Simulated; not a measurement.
# Sr2Cu6P5, PBE: a self-consistent calculation at fixed positions

Program: an electronic-structure code (development build), plane waves with its own PAW datasets. The cell is a slab in vacuum. It was generated, and needn't be a real material.

## Input

Lengths are in Å, energies in eV and positions fractional. Keys for the starting density, mixing and convergence are left out.

```yaml
crystal:
  lattice:
    - [4.185153, 0.0, 0.0]
    - [2.106974, -12.644076, 0.0]
    - [0.0, 0.0, 15.152123]
  atoms:
    - { symbol: Sr, position: [0.325022, 0.336048, 0.206227] }
    - { symbol: Sr, position: [0.654055, 0.704153, 0.014838] }
    - { symbol: Cu, position: [0.037933, 0.948822, 0.258361] }
    - { symbol: Cu, position: [0.532855, 0.921878, 0.120239] }
    - { symbol: Cu, position: [0.914535, 0.158675, 0.234476] }
    - { symbol: Cu, position: [0.452745, 0.126434, 0.093027] }
    - { symbol: Cu, position: [0.738155, 0.539877, 0.175463] }
    - { symbol: Cu, position: [0.249144, 0.504843, 0.043251] }
    - { symbol: P, position: [0.501827, 0.047909, 0.247363] }
    - { symbol: P, position: [0.094892, 0.821575, 0.137015] }
    - { symbol: P, position: [0.883201, 0.222699, 0.080888] }
    - { symbol: P, position: [0.171761, 0.631157, 0.164361] }
    - { symbol: P, position: [0.800589, 0.406093, 0.055664] }
kpoints:
  mp_grid: { grid: [4, 2, 1], shift: [0.0, 0.0, 0.0] }
magnetization:
  spin_polarized: false
scf:
  occupations: { method: fermi_dirac }
  lower_state_search: "off"
hamiltonian:
  pseudopotentials: { kind: paw }
  xc: pbe
basis:
  ecutwfc: 420
```

## Result

- Free energy: -50617.2031 eV per cell, -3893.6310 eV per atom (its zero depends on the PAW datasets)
- Energy extrapolated to zero smearing: -50617.1313 eV per cell
- Valence electrons: 159
- k-points at the start of the run: 6
- Spin: not polarised

Electrons near each atom are the smooth valence density's integral over a sphere (radii in Å: Sr 1.40, Cu 1.40, P 1.39). The spheres may overlap, only waves up to 11 Å⁻¹ are summed, and the values aren't ionic charges.

| Atom | Electrons |
|---|---|
| Sr 1 | 8.05 |
| Sr 2 | 8.02 |
| Cu 3 | 18.36 |
| Cu 4 | 18.42 |
| Cu 5 | 18.44 |
| Cu 6 | 18.43 |
| Cu 7 | 18.51 |
| Cu 8 | 18.47 |
| P 9 | 4.46 |
| P 10 | 4.44 |
| P 11 | 4.49 |
| P 12 | 4.47 |
| P 13 | 4.48 |

Long-wave Fourier components of the smooth valence density, as its integral over the cell times exp(-iG·r), in electrons:

| h k l | d, Å | Re | Im |
|---|---|---|---|
| 0 0 1 | 15.152 | 83.3 | -109 |
| 0 1 0 | 12.644 | 13.5 | -9.24 |
| 0 1 1 | 9.708 | -21.6 | -22.0 |
| 0 1 -1 | 9.708 | 1.31 | 23.0 |
| 0 0 2 | 7.576 | -23.1 | -81.2 |
| 0 1 2 | 6.499 | -32.9 | 11.9 |
| 0 1 -2 | 6.499 | -25.6 | 10.6 |
| 0 2 0 | 6.322 | 37.6 | -16.4 |
| 0 2 1 | 5.835 | 8.88 | -38.3 |
| 0 2 -1 | 5.835 | 28.0 | 16.4 |
| 0 0 3 | 5.051 | -24.7 | -8.76 |
| 0 2 2 | 4.854 | -15.8 | -20.7 |
| 0 2 -2 | 4.854 | 2.93 | 19.3 |
| 0 1 3 | 4.690 | -0.75 | 16.7 |

This state isn't known to be the ground state.
